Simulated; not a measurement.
# Cu2F4, a composed functional: a self-consistent calculation at fixed positions

Program: an electronic-structure code (development build), plane waves with its own PAW datasets. The cell is strained, with displaced atoms. It was generated, and needn't be a real material.

## Input

Lengths are in Å, energies in eV and positions fractional. Keys for the starting density, mixing and convergence are left out.

```yaml
crystal:
  lattice:
    - [3.44637, -0.015095, -0.014185]
    - [-0.020843, 4.679821, 0.047717]
    - [0.541228, 0.045488, 4.735093]
  atoms:
    - { symbol: Cu, position: [0.988369, 0.002034, 0.002876], spin: 1.0 }
    - { symbol: Cu, position: [0.474504, 0.52673, 0.509823], spin: -1.0 }
    - { symbol: F, position: [0.945907, 0.313284, 0.278482] }
    - { symbol: F, position: [0.553752, 0.800071, 0.191531] }
    - { symbol: F, position: [0.046731, 0.720183, 0.709073] }
    - { symbol: F, position: [0.476783, 0.212228, 0.787206] }
kpoints:
  mp_grid: { grid: [5, 4, 4], shift: [0, 0, 0] }
magnetization:
  spin_polarized: true
scf:
  occupations: { method: fermi_dirac, width: 0.0218 }
hamiltonian:
  pseudopotentials: { kind: paw }
  xc: { exchange: pbesol, correlation: pbesol, exx: { coeff: 0.099 } }
basis:
  ecutwfc: 420
```

## Result

- Free energy: -16388.0504 eV per cell, -2731.3417 eV per atom (its zero depends on the PAW datasets)
- Energy extrapolated to zero smearing: -16388.0504 eV per cell
- Valence electrons: 66
- k-points at the start of the run: 42
- Spin: collinear
- Total spin moment of the cell: about 0.0 μB

Electrons near each atom are the smooth valence density's integral over a sphere (radii in Å: Cu 1.40, F 0.96). The spheres may overlap, only waves up to 11 Å⁻¹ are summed, and the values aren't ionic charges. The spin moments are the program's own, from other spheres that don't overlap.

| Atom | Electrons | Spin moment, μB |
|---|---|---|
| Cu 1 | 18.54 | 0.73 |
| Cu 2 | 18.46 | -0.73 |
| F 3 | 6.67 | 0.01 |
| F 4 | 6.71 | 0.01 |
| F 5 | 6.70 | -0.01 |
| F 6 | 6.68 | -0.02 |

Long-wave Fourier components of the smooth valence density, as its integral over the cell times exp(-iG·r), in electrons:

| h k l | d, Å | Re | Im |
|---|---|---|---|
| 0 0 1 | 4.737 | 1.05 | 0.85 |
| 0 1 0 | 4.679 | 0.04 | 2.76 |
| 1 0 0 | 3.425 | -0.03 | 0.04 |
| 0 1 1 | 3.363 | 31.0 | -2.88 |
| 0 1 -1 | 3.296 | 31.4 | -2.12 |
| 1 0 1 | 2.933 | 28.7 | 2.25 |
| 1 -1 0 | 2.779 | 20.7 | 4.93 |
| 1 1 0 | 2.749 | 22.7 | 1.40 |
| 1 0 -1 | 2.642 | 16.4 | 5.17 |
| 1 1 1 | 2.488 | -18.9 | 2.53 |
| 1 -1 1 | 2.481 | 18.3 | -1.02 |
| 0 0 2 | 2.368 | 9.43 | -3.75 |
| 0 2 0 | 2.340 | 9.33 | -2.30 |
| 1 -1 -1 | 2.320 | -14.1 | -2.97 |

This state isn't known to be the ground state.
